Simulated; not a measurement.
# Tl2Cl6Bi2, r2SCAN: a self-consistent calculation at fixed positions

Program: an electronic-structure code (development build), plane waves with its own PAW datasets. The cell is a known structure type with other elements put in, at an estimated volume. It was generated, and needn't be a real material.

## Input

Lengths are in Å, energies in eV and positions fractional. Keys for the starting density, mixing and convergence are left out.

```yaml
crystal:
  lattice:
    - [7.107639, 0.0, 0.0]
    - [-3.553819, 6.1554, 0.0]
    - [0.0, 0.0, 6.033076]
  atoms:
    - { symbol: Tl, position: [0.3333, 0.6667, 0.75] }
    - { symbol: Tl, position: [0.6666, 0.3333, 0.25] }
    - { symbol: Cl, position: [0.164, 0.328, 0.25] }
    - { symbol: Cl, position: [0.836, 0.164, 0.75] }
    - { symbol: Cl, position: [0.672, 0.836, 0.25] }
    - { symbol: Cl, position: [0.836, 0.672, 0.75] }
    - { symbol: Cl, position: [0.164, 0.836, 0.25] }
    - { symbol: Cl, position: [0.328, 0.164, 0.75] }
    - { symbol: Bi, position: [0.0, 0.0, 0.0] }
    - { symbol: Bi, position: [0.0, 0.0, 0.5] }
kpoints:
  mp_grid: { grid: [3, 3, 3], shift: [0.0, 0.0, 0.0] }
magnetization:
  spin_polarized: false
scf:
  occupations: { method: fermi_dirac }
  lower_state_search: "off"
hamiltonian:
  pseudopotentials: { kind: paw }
  xc: r2scan
basis:
  ecutwfc: 500
```

## Result

- Free energy: -54242.8802 eV per cell, -5424.2880 eV per atom (its zero depends on the PAW datasets)
- Energy extrapolated to zero smearing: -54242.7939 eV per cell
- Valence electrons: 98
- k-points at the start of the run: 8
- Spin: not polarised

Electrons near each atom are the smooth valence density's integral over a sphere (radii in Å: Tl 1.40, Cl 1.28, Bi 1.40). The spheres may overlap, only waves up to 11 Å⁻¹ are summed, and the values aren't ionic charges.

| Atom | Electrons |
|---|---|
| Tl 1 | 11.13 |
| Tl 2 | 11.13 |
| Cl 3 | 6.34 |
| Cl 4 | 6.34 |
| Cl 5 | 6.34 |
| Cl 6 | 6.34 |
| Cl 7 | 6.34 |
| Cl 8 | 6.34 |
| Bi 9 | 13.06 |
| Bi 10 | 13.06 |

Long-wave Fourier components of the smooth valence density, as its integral over the cell times exp(-iG·r), in electrons:

| h k l | d, Å | Re | Im |
|---|---|---|---|
| 0 1 0 | 6.155 | 20.6 | 0.00 |
| 1 -1 0 | 6.155 | 20.6 | 0.00 |
| 1 0 0 | 6.155 | 20.6 | 0.00 |
| 0 1 1 | 4.309 | -7.56 | 0.00 |
| 0 1 -1 | 4.309 | 7.56 | 0.00 |
| 1 0 1 | 4.309 | 7.56 | 0.01 |
| 1 0 -1 | 4.309 | -7.56 | -0.01 |
| 1 -1 1 | 4.309 | -7.56 | -0.01 |
| 1 -1 -1 | 4.309 | 7.56 | 0.01 |
| 1 -2 0 | 3.554 | 26.1 | 0.01 |
| 1 1 0 | 3.554 | 26.1 | 0.01 |
| 2 -1 0 | 3.554 | 26.1 | 0.01 |
| 0 2 0 | 3.078 | -1.72 | 0.00 |
| 2 -2 0 | 3.078 | -1.71 | 0.00 |

This state isn't known to be the ground state.
